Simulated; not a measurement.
# Zn5Tl4, a composed functional: a self-consistent calculation at fixed positions

Program: an electronic-structure code (development build), plane waves with its own PAW datasets. The cell is a known structure type with other elements put in, at an estimated volume, with no exact symmetry. It was generated, and needn't be a real material.

## Input

Lengths are in Å, energies in eV and positions fractional. Keys for the starting density, mixing and convergence are left out.

```yaml
crystal:
  lattice:
    - [-0.10192185, -0.05013202, 3.74056256]
    - [4.90081617, -5.17854441, 1.79871548]
    - [5.23860246, 5.41440886, -2.08039259]
  atoms:
    - { symbol: Zn, position: [0.386407, 0.018773, 0.67975] }
    - { symbol: Zn, position: [0.34199, 0.374221, 0.996348] }
    - { symbol: Zn, position: [0.676186, 0.012851, 0.356664] }
    - { symbol: Zn, position: [0.668078, 0.65715, 0.996523] }
    - { symbol: Tl, position: [0.97922, 0.343766, 0.369766] }
    - { symbol: Tl, position: [0.419697, 0.631991, 0.37475] }
    - { symbol: Tl, position: [0.992596, 0.687525, 0.626529] }
    - { symbol: Tl, position: [0.643941, 0.335781, 0.659161] }
    - { symbol: Zn, position: [0.911783, 0.027003, 0.974054] }
kpoints:
  mp_grid: { grid: [5, 3, 3], shift: [0.5, 0.5, 0.5] }
magnetization:
  spin_polarized: false
scf:
  occupations: { method: gaussian, width: 0.0438 }
  lower_state_search: "off"
hamiltonian:
  pseudopotentials: { kind: paw }
  xc: { exchange: { rpbe: 0.33, pbe: 0.67 }, correlation: pbesol }
basis:
  ecutwfc: 420
```

## Result

- Free energy: -62487.3079 eV per cell, -6943.0342 eV per atom (its zero depends on the PAW datasets)
- Energy extrapolated to zero smearing: -62487.3051 eV per cell
- Valence electrons: 112
- k-points at the start of the run: 23
- Spin: not polarised

Electrons near each atom are the smooth valence density's integral over a sphere (radii in Å: Zn 1.40, Tl 1.40). The spheres may overlap, only waves up to 11 Å⁻¹ are summed, and the values aren't ionic charges.

| Atom | Electrons |
|---|---|
| Zn 1 | 11.11 |
| Zn 2 | 11.00 |
| Zn 3 | 10.98 |
| Zn 4 | 10.96 |
| Tl 5 | 11.53 |
| Tl 6 | 11.60 |
| Tl 7 | 11.52 |
| Tl 8 | 11.45 |
| Zn 9 | 10.94 |

Long-wave Fourier components of the smooth valence density, as its integral over the cell times exp(-iG·r), in electrons:

| h k l | d, Å | Re | Im |
|---|---|---|---|
| 0 0 1 | 7.465 | -8.63 | 5.01 |
| 0 1 0 | 7.140 | -5.14 | -3.02 |
| 0 1 -1 | 5.266 | 0.07 | -5.23 |
| 0 1 1 | 5.060 | 0.93 | 3.62 |
| 0 0 2 | 3.733 | 15.2 | 6.46 |
| 0 2 0 | 3.570 | 9.53 | -5.12 |
| 1 0 -1 | 3.568 | -3.18 | 2.16 |
| 1 1 -1 | 3.548 | 5.26 | 3.68 |
| 1 0 0 | 3.494 | -8.71 | 11.1 |
| 1 1 0 | 3.444 | -0.02 | 6.04 |
| 0 1 -2 | 3.364 | -10.7 | 2.34 |
| 0 2 -1 | 3.272 | 4.52 | 2.28 |
| 0 1 2 | 3.255 | -6.33 | 4.67 |
| 0 2 1 | 3.172 | 2.76 | -1.68 |

This state isn't known to be the ground state.
